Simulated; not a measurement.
# Pb2Sb2O4Cl2, PBE: a self-consistent calculation at fixed positions

Program: an electronic-structure code (development build), plane waves with its own PAW datasets. The cell is a slab in vacuum. It was generated, and needn't be a real material.

## Input

Lengths are in Å, energies in eV and positions fractional. Keys for the starting density, mixing and convergence are left out.

```yaml
crystal:
  lattice:
    - [5.764881, 0.0, 0.0]
    - [-0.037267, -5.559182, 0.0]
    - [0.0, 0.0, 15.776343]
  atoms:
    - { symbol: Pb, position: [0.674584, 0.756368, 0.232487] }
    - { symbol: Pb, position: [0.681496, 0.298829, 0.059701] }
    - { symbol: Sb, position: [0.158586, 0.721509, 0.089486] }
    - { symbol: Sb, position: [0.14735, 0.207951, 0.213466] }
    - { symbol: O, position: [0.405732, 0.004168, 0.127936] }
    - { symbol: O, position: [0.959792, 0.510637, 0.132171] }
    - { symbol: O, position: [0.950763, 0.973609, 0.13146] }
    - { symbol: O, position: [0.39953, 0.477884, 0.147527] }
    - { symbol: Cl, position: [0.170451, 0.721659, 0.335256] }
    - { symbol: Cl, position: [0.731355, 0.241357, 0.346585] }
kpoints:
  mp_grid: { grid: [3, 3, 1], shift: [0.5, 0.5, 0.0] }
magnetization:
  spin_polarized: false
scf:
  occupations: { method: fermi_dirac }
  lower_state_search: "off"
hamiltonian:
  pseudopotentials: { kind: paw }
  xc: pbe
basis:
  ecutwfc: 420
```

## Result

- Free energy: -41209.7903 eV per cell, -4120.9790 eV per atom (its zero depends on the PAW datasets)
- Energy extrapolated to zero smearing: -41209.7902 eV per cell
- Valence electrons: 96
- k-points at the start of the run: 5
- Spin: not polarised

Electrons near each atom are the smooth valence density's integral over a sphere (radii in Å: Pb 1.40, Sb 1.40, O 0.95, Cl 1.28). The spheres may overlap, only waves up to 11 Å⁻¹ are summed, and the values aren't ionic charges.

| Atom | Electrons |
|---|---|
| Pb 1 | 11.74 |
| Pb 2 | 11.84 |
| Sb 3 | 13.82 |
| Sb 4 | 12.78 |
| O 5 | 5.58 |
| O 6 | 5.86 |
| O 7 | 5.72 |
| O 8 | 5.62 |
| Cl 9 | 6.10 |
| Cl 10 | 6.09 |

Long-wave Fourier components of the smooth valence density, as its integral over the cell times exp(-iG·r), in electrons:

| h k l | d, Å | Re | Im |
|---|---|---|---|
| 0 0 1 | 15.776 | 37.8 | -69.8 |
| 0 0 2 | 7.888 | -17.3 | -40.6 |
| 1 0 0 | 5.765 | 8.06 | -2.86 |
| 0 1 0 | 5.559 | -2.59 | 1.15 |
| 1 0 1 | 5.415 | -1.02 | -9.97 |
| 1 0 -1 | 5.415 | 6.42 | 3.33 |
| 0 0 3 | 5.259 | -14.6 | -16.4 |
| 0 1 1 | 5.243 | -0.82 | -0.34 |
| 0 1 -1 | 5.243 | -5.62 | -0.19 |
| 1 0 2 | 4.654 | -10.8 | -1.66 |
| 1 0 -2 | 4.654 | 5.83 | 7.50 |
| 0 1 2 | 4.544 | -2.80 | -1.10 |
| 0 1 -2 | 4.544 | -6.07 | -4.57 |
| 1 -1 0 | 4.015 | -7.78 | -5.16 |

This state isn't known to be the ground state.
